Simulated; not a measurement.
# Cs2AgLuBr6, r2SCAN: a self-consistent calculation at fixed positions

Program: an electronic-structure code (development build), plane waves with its own PAW datasets. The cell is a known structure type with other elements put in, at an estimated volume. It was generated, and needn't be a real material.

## Input

Lengths are in Å, energies in eV and positions fractional. Keys for the starting density, mixing and convergence are left out.

```yaml
crystal:
  lattice:
    - [0.0, 5.470637, 5.470637]
    - [5.470637, 0.0, 5.470637]
    - [5.470637, 5.470637, 0.0]
  atoms:
    - { symbol: Cs, position: [0.25, 0.25, 0.25] }
    - { symbol: Cs, position: [0.75, 0.75, 0.75] }
    - { symbol: Ag, position: [0.5, 0.5, 0.5] }
    - { symbol: Lu, position: [0.0, 0.0, 0.0] }
    - { symbol: Br, position: [0.76, 0.24, 0.24] }
    - { symbol: Br, position: [0.24, 0.76, 0.24] }
    - { symbol: Br, position: [0.24, 0.76, 0.76] }
    - { symbol: Br, position: [0.76, 0.24, 0.76] }
    - { symbol: Br, position: [0.24, 0.24, 0.76] }
    - { symbol: Br, position: [0.76, 0.76, 0.24] }
kpoints:
  mp_grid: { grid: [3, 3, 3], shift: [0.0, 0.0, 0.0] }
magnetization:
  spin_polarized: false
scf:
  occupations: { method: gaussian, width: 0.0715 }
  lower_state_search: "off"
hamiltonian:
  pseudopotentials: { kind: paw }
  xc: r2scan
basis:
  ecutwfc: 500
```

## Result

- Free energy: -50494.3651 eV per cell, -5049.4365 eV per atom (its zero depends on the PAW datasets)
- Energy extrapolated to zero smearing: -50494.3651 eV per cell
- Valence electrons: 104
- k-points at the start of the run: 4
- Spin: not polarised

Electrons near each atom are the smooth valence density's integral over a sphere (radii in Å: Cs 1.40, Ag 1.40, Lu 1.40, Br 1.40). The spheres may overlap, only waves up to 11 Å⁻¹ are summed, and the values aren't ionic charges.

| Atom | Electrons |
|---|---|
| Cs 1 | 6.67 |
| Cs 2 | 6.67 |
| Ag 3 | 17.88 |
| Lu 4 | 23.02 |
| Br 5 | 6.19 |
| Br 6 | 6.19 |
| Br 7 | 6.19 |
| Br 8 | 6.19 |
| Br 9 | 6.19 |
| Br 10 | 6.19 |

Long-wave Fourier components of the smooth valence density, as its integral over the cell times exp(-iG·r), in electrons:

| h k l | d, Å | Re | Im |
|---|---|---|---|
| 0 1 0 | 6.317 | 7.49 | 0.00 |
| 1 0 0 | 6.317 | 7.49 | 0.00 |
| 0 0 1 | 6.317 | 7.49 | 0.00 |
| 1 1 1 | 6.317 | 7.49 | 0.00 |
| 0 1 1 | 5.471 | 36.9 | 0.00 |
| 1 0 1 | 5.471 | 36.9 | 0.00 |
| 1 1 0 | 5.471 | 36.9 | 0.00 |
| 0 1 -1 | 3.868 | 34.7 | 0.00 |
| 1 0 -1 | 3.868 | 34.7 | 0.00 |
| 1 1 2 | 3.868 | 34.7 | 0.00 |
| 1 2 1 | 3.868 | 34.7 | 0.00 |
| 1 -1 0 | 3.868 | 34.7 | 0.00 |
| 2 1 1 | 3.868 | 34.7 | 0.00 |
| 0 2 1 | 3.299 | 4.13 | 0.00 |

This state isn't known to be the ground state.
